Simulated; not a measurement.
# CoSb2O6, PBE +U: a self-consistent calculation at fixed positions

Program: an electronic-structure code (development build), plane waves with its own PAW datasets. The cell is a crystal's, with a point defect. It was generated, and needn't be a real material.

## Input

Lengths are in Å, energies in eV and positions fractional. Keys for the starting density, mixing and convergence are left out.

```yaml
crystal:
  lattice:
    - [2.439231, 4.329474, -0.013358]
    - [-2.348178, 4.276904, -0.046646]
    - [0.033772, -0.035148, 5.035927]
  symmetry: { detect: false, time_reversal: true }
  atoms:
    - { symbol: Co, position: [0.998112, 0.99384, 0.987156], spin: 3.0 }
    - { symbol: Sb, position: [0.327263, 0.335052, 0.469687] }
    - { symbol: Sb, position: [0.688812, 0.653585, 0.508458] }
    - { symbol: O, position: [0.408298, 0.621803, 0.297312] }
    - { symbol: O, position: [0.006321, 0.360815, 0.340863] }
    - { symbol: O, position: [0.586401, 0.995113, 0.284652] }
    - { symbol: O, position: [0.968501, 0.633119, 0.713202] }
    - { symbol: O, position: [0.625598, 0.373074, 0.687505] }
    - { symbol: O, position: [0.392171, 0.995009, 0.710893] }
kpoints:
  mp_grid: { grid: [4, 4, 4], shift: [0.5, 0.5, 0.0] }
magnetization:
  spin_polarized: true
scf:
  occupations: { method: fermi_dirac }
  lower_state_search: "off"
hamiltonian:
  pseudopotentials: { kind: paw }
  xc: pbe
  hubbard:
    projectors: all-electron-ortho-atomic
    sites: [{ l: d, u_eff: 6.22, site: 0 }]
basis:
  ecutwfc: 420
```

## Result

- Free energy: -21484.2250 eV per cell, -2387.1361 eV per atom (its zero depends on the PAW datasets)
- Energy extrapolated to zero smearing: -21484.2250 eV per cell
- Valence electrons: 83
- k-points at the start of the run: 32
- Spin: collinear
- Total spin moment of the cell: about 3.0 μB

Electrons near each atom are the smooth valence density's integral over a sphere (radii in Å: Co 1.39, Sb 1.40, O 0.95). The spheres may overlap, only waves up to 11 Å⁻¹ are summed, and the values aren't ionic charges. The spin moments are the program's own, from other spheres that don't overlap.

| Atom | Electrons | Spin moment, μB |
|---|---|---|
| Co 1 | 15.46 | 2.75 |
| Sb 2 | 15.75 | 0.00 |
| Sb 3 | 16.63 | 0.00 |
| O 4 | 5.96 | 0.01 |
| O 5 | 6.28 | 0.01 |
| O 6 | 6.05 | 0.01 |
| O 7 | 6.03 | 0.01 |
| O 8 | 5.94 | 0.01 |
| O 9 | 5.91 | 0.01 |

Eigenvalues of the Hubbard occupation matrices (spin up; spin down):

- Co 1 3d: 1.00 1.00 1.00 1.00 1.00; 0.01 0.06 0.06 1.00 1.00

Long-wave Fourier components of the smooth valence density, as its integral over the cell times exp(-iG·r), in electrons:

| h k l | d, Å | Re | Im |
|---|---|---|---|
| 0 0 1 | 5.035 | -19.1 | 0.23 |
| 1 1 0 | 4.302 | -3.63 | -1.73 |
| 1 0 0 | 4.222 | -1.53 | 1.75 |
| 0 1 0 | 4.145 | -1.42 | 0.22 |
| 1 1 -1 | 3.294 | 23.4 | 1.30 |
| 1 1 1 | 3.248 | 24.2 | 3.52 |
| 1 0 1 | 3.244 | 17.5 | 2.48 |
| 0 1 -1 | 3.230 | 27.1 | 0.86 |
| 1 0 -1 | 3.227 | 24.3 | -4.13 |
| 0 1 1 | 3.171 | 22.6 | 3.41 |
| 0 0 2 | 2.518 | 7.32 | 4.94 |
| 2 1 0 | 2.484 | 15.7 | 0.27 |
| 1 2 0 | 2.437 | 14.3 | 0.88 |
| 1 -1 0 | 2.393 | 15.4 | -2.08 |

This state isn't known to be the ground state.
